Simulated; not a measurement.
# GeMnF6, r2SCAN: a self-consistent calculation at fixed positions

Program: an electronic-structure code (development build), plane waves with its own PAW datasets. The cell is a slab in vacuum. It was generated, and needn't be a real material.

## Input

Lengths are in Å, energies in eV and positions fractional. Keys for the starting density, mixing and convergence are left out.

```yaml
crystal:
  lattice:
    - [5.290819, 0.0, 0.0]
    - [0.040677, 7.906247, 0.0]
    - [0.0, 0.0, 11.301765]
  atoms:
    - { symbol: Ge, position: [0.098326, 0.920848, 0.048798] }
    - { symbol: Mn, position: [0.093192, 0.420637, 0.034499] }
    - { symbol: F, position: [0.990666, 0.835254, 0.213291] }
    - { symbol: F, position: [0.406156, 0.050935, 0.108417] }
    - { symbol: F, position: [0.886958, 0.142906, 0.049649] }
    - { symbol: F, position: [0.682284, 0.522101, 0.115674] }
    - { symbol: F, position: [0.287892, 0.313536, 0.221261] }
    - { symbol: F, position: [0.300414, 0.698905, 0.024438] }
kpoints:
  mp_grid: { grid: [4, 3, 1], shift: [0.0, 0.0, 0.0] }
magnetization:
  spin_polarized: true
scf:
  occupations: { method: fermi_dirac }
hamiltonian:
  pseudopotentials: { kind: paw }
  xc: r2scan
basis:
  ecutwfc: 500
```

## Result

- Free energy: -13057.8860 eV per cell, -1632.2357 eV per atom (its zero depends on the PAW datasets)
- Energy extrapolated to zero smearing: -13057.8229 eV per cell
- Valence electrons: 71
- k-points at the start of the run: 7
- Spin: collinear
- Total spin moment of the cell: about 6.9 μB

Electrons near each atom are the smooth valence density's integral over a sphere (radii in Å: Ge 1.40, Mn 1.40, F 0.96). The spheres may overlap, only waves up to 11 Å⁻¹ are summed, and the values aren't ionic charges. The spin moments are the program's own, from other spheres that don't overlap.

| Atom | Electrons | Spin moment, μB |
|---|---|---|
| Ge 1 | 12.54 | 0.14 |
| Mn 2 | 13.22 | 4.55 |
| F 3 | 6.58 | 0.16 |
| F 4 | 6.58 | 0.19 |
| F 5 | 6.63 | 0.15 |
| F 6 | 6.52 | 0.31 |
| F 7 | 6.40 | 0.65 |
| F 8 | 6.63 | 0.15 |

Long-wave Fourier components of the smooth valence density, as its integral over the cell times exp(-iG·r), in electrons:

| h k l | d, Å | Re | Im |
|---|---|---|---|
| 0 0 1 | 11.302 | 53.3 | -33.2 |
| 0 1 0 | 7.906 | 1.99 | -0.78 |
| 0 1 1 | 6.478 | -0.15 | -1.98 |
| 0 1 -1 | 6.478 | 2.61 | 2.13 |
| 0 0 2 | 5.651 | 23.1 | -36.6 |
| 1 0 0 | 5.291 | 19.7 | -19.1 |
| 1 0 1 | 4.792 | 9.37 | -20.1 |
| 1 0 -1 | 4.792 | 23.6 | -8.39 |
| 0 1 2 | 4.597 | -1.56 | -1.97 |
| 0 1 -2 | 4.597 | 0.82 | 4.05 |
| 1 1 0 | 4.407 | 5.39 | 0.02 |
| 1 -1 0 | 4.387 | 3.13 | -3.92 |
| 1 1 1 | 4.106 | 10.7 | -4.02 |
| 1 1 -1 | 4.106 | 4.02 | -6.36 |

This state isn't known to be the ground state.
